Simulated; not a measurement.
# H4Hf2TaN2, r2SCAN: a self-consistent calculation at fixed positions

Program: an electronic-structure code (development build), plane waves with its own PAW datasets. The cell is a stack of two films. It was generated, and needn't be a real material.

## Input

Lengths are in Å, energies in eV and positions fractional. Keys for the starting density, mixing and convergence are left out.

```yaml
crystal:
  lattice:
    - [3.411945, 0.093579, -0.002951]
    - [-0.823026, -3.041472, 0.057387]
    - [-0.007389, -0.15432, 8.493169]
  atoms:
    - { symbol: H, position: [0.38166, 0.063921, 0.073775] }
    - { symbol: H, position: [0.750597, 0.656338, 0.381009] }
    - { symbol: H, position: [0.050453, 0.360989, 0.225021] }
    - { symbol: H, position: [0.446405, 0.981534, 0.533671] }
    - { symbol: Hf, position: [0.736253, 0.717659, 0.151656] }
    - { symbol: Hf, position: [0.123547, 0.338534, 0.453424] }
    - { symbol: Ta, position: [0.255396, 0.212959, 0.811559] }
    - { symbol: "N", position: [0.82724, 0.749913, 0.693632] }
    - { symbol: "N", position: [0.809571, 0.7553, 0.92784] }
kpoints:
  mp_grid: { grid: [6, 6, 2], shift: [0.5, 0.5, 0.5] }
magnetization:
  spin_polarized: false
scf:
  occupations: { method: gaussian, width: 0.2184 }
  lower_state_search: "off"
hamiltonian:
  pseudopotentials: { kind: paw }
  xc: r2scan
basis:
  ecutwfc: 500
```

## Result

- Free energy: -42243.7133 eV per cell, -4693.7459 eV per atom (its zero depends on the PAW datasets)
- Energy extrapolated to zero smearing: -42243.6721 eV per cell
- Valence electrons: 79
- k-points at the start of the run: 36
- Spin: not polarised

Electrons near each atom are the smooth valence density's integral over a sphere (radii in Å: H 0.66, Hf 1.40, Ta 1.40, N 1.02). The spheres may overlap, only waves up to 11 Å⁻¹ are summed, and the values aren't ionic charges.

| Atom | Electrons |
|---|---|
| H 1 | 0.71 |
| H 2 | 0.76 |
| H 3 | 0.77 |
| H 4 | 0.71 |
| Hf 5 | 24.47 |
| Hf 6 | 24.04 |
| Ta 7 | 11.25 |
| N 8 | 4.75 |
| N 9 | 5.10 |

Long-wave Fourier components of the smooth valence density, as its integral over the cell times exp(-iG·r), in electrons:

| h k l | d, Å | Re | Im |
|---|---|---|---|
| 0 0 1 | 8.489 | -2.83 | -11.4 |
| 0 0 2 | 4.244 | 4.08 | -1.80 |
| 1 0 0 | 3.269 | 13.8 | 4.72 |
| 1 0 1 | 3.059 | 0.68 | 19.6 |
| 1 0 -1 | 3.042 | -24.8 | 21.6 |
| 0 1 0 | 3.016 | -10.5 | 2.79 |
| 0 1 1 | 2.876 | 17.4 | 29.4 |
| 0 0 3 | 2.830 | -28.9 | -18.5 |
| 0 1 -1 | 2.810 | -2.72 | 14.7 |
| 1 -1 0 | 2.625 | 29.4 | 9.00 |
| 1 0 2 | 2.600 | 31.2 | -3.07 |
| 1 0 -2 | 2.579 | -14.8 | -18.5 |
| 1 -1 -1 | 2.526 | 3.27 | -11.1 |
| 0 1 2 | 2.503 | 18.2 | -13.6 |

This state isn't known to be the ground state.
